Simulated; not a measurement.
# Mg3Au3Y3, a composed functional: a self-consistent calculation at fixed positions

Program: an electronic-structure code (development build), plane waves with its own PAW datasets. The cell is a known structure type with other elements put in, then strained and with its atoms displaced. It was generated, and needn't be a real material.

## Input

Lengths are in Å, energies in eV and positions fractional. Keys for the starting density, mixing and convergence are left out.

```yaml
crystal:
  lattice:
    - [3.720818, 6.702922, -0.067489]
    - [-3.866192, 6.786853, -0.02754]
    - [-0.0218, -0.02994, 4.159259]
  atoms:
    - { symbol: Mg, position: [0.755925, 0.259508, 0.523946] }
    - { symbol: Mg, position: [0.226291, 0.018405, 0.46972] }
    - { symbol: Mg, position: [0.033687, 0.759784, 0.463104] }
    - { symbol: Au, position: [0.03301, 0.975109, 0.005138] }
    - { symbol: Au, position: [0.358085, 0.317532, 0.516224] }
    - { symbol: Au, position: [0.640392, 0.680842, 0.540973] }
    - { symbol: "Y", position: [0.414943, 0.595176, 0.975178] }
    - { symbol: "Y", position: [0.627909, 0.965517, 0.978213] }
    - { symbol: "Y", position: [0.003706, 0.416925, 0.004981] }
kpoints:
  mp_grid: { grid: [2, 2, 3], shift: [0, 0, 0] }
magnetization:
  spin_polarized: false
scf:
  occupations: { method: fermi_dirac }
hamiltonian:
  pseudopotentials: { kind: paw }
  xc: { preset: r2scan0, exx: 0.2 }
basis:
  ecutwfc: 500
```

## Result

The hybrid ran on the mesh above. Its free energy and density were then corrected to a 3×3×4 mesh, by adding the change that an r2SCAN run showed between the two meshes.

- Free energy: -56845.9015 eV per cell, -6316.2113 eV per atom (its zero depends on the PAW datasets)
- Valence electrons: 120
- k-points at the start of the run: 8
- Spin: not polarised

Electrons near each atom are the smooth valence density's integral over a sphere (radii in Å: Mg 1.40, Au 1.40, Y 1.40). The spheres may overlap, only waves up to 11 Å⁻¹ are summed, and the values aren't ionic charges.

| Atom | Electrons |
|---|---|
| Mg 1 | 8.95 |
| Mg 2 | 9.07 |
| Mg 3 | 9.07 |
| Au 4 | 18.05 |
| Au 5 | 17.90 |
| Au 6 | 17.98 |
| Y 7 | 8.77 |
| Y 8 | 8.70 |
| Y 9 | 8.66 |

Long-wave Fourier components of the smooth valence density, as its integral over the cell times exp(-iG·r), in electrons:

| h k l | d, Å | Re | Im |
|---|---|---|---|
| 1 1 0 | 6.743 | 7.31 | -2.12 |
| 0 1 0 | 6.674 | 5.17 | 4.11 |
| 1 0 0 | 6.550 | 0.62 | -3.77 |
| 0 0 1 | 4.159 | -17.0 | 4.48 |
| 1 2 0 | 3.905 | 25.1 | 1.06 |
| 2 1 0 | 3.831 | 27.5 | -2.38 |
| 1 -1 0 | 3.793 | 27.0 | -5.62 |
| 1 1 -1 | 3.563 | 9.18 | 1.71 |
| 1 0 -1 | 3.537 | 22.4 | 7.15 |
| 0 1 1 | 3.533 | 12.4 | 1.27 |
| 0 1 -1 | 3.526 | 12.1 | 9.03 |
| 1 1 1 | 3.517 | 12.5 | -1.30 |
| 1 0 1 | 3.485 | 12.8 | -6.71 |
| 2 2 0 | 3.372 | 1.73 | -0.92 |

This state isn't known to be the ground state.
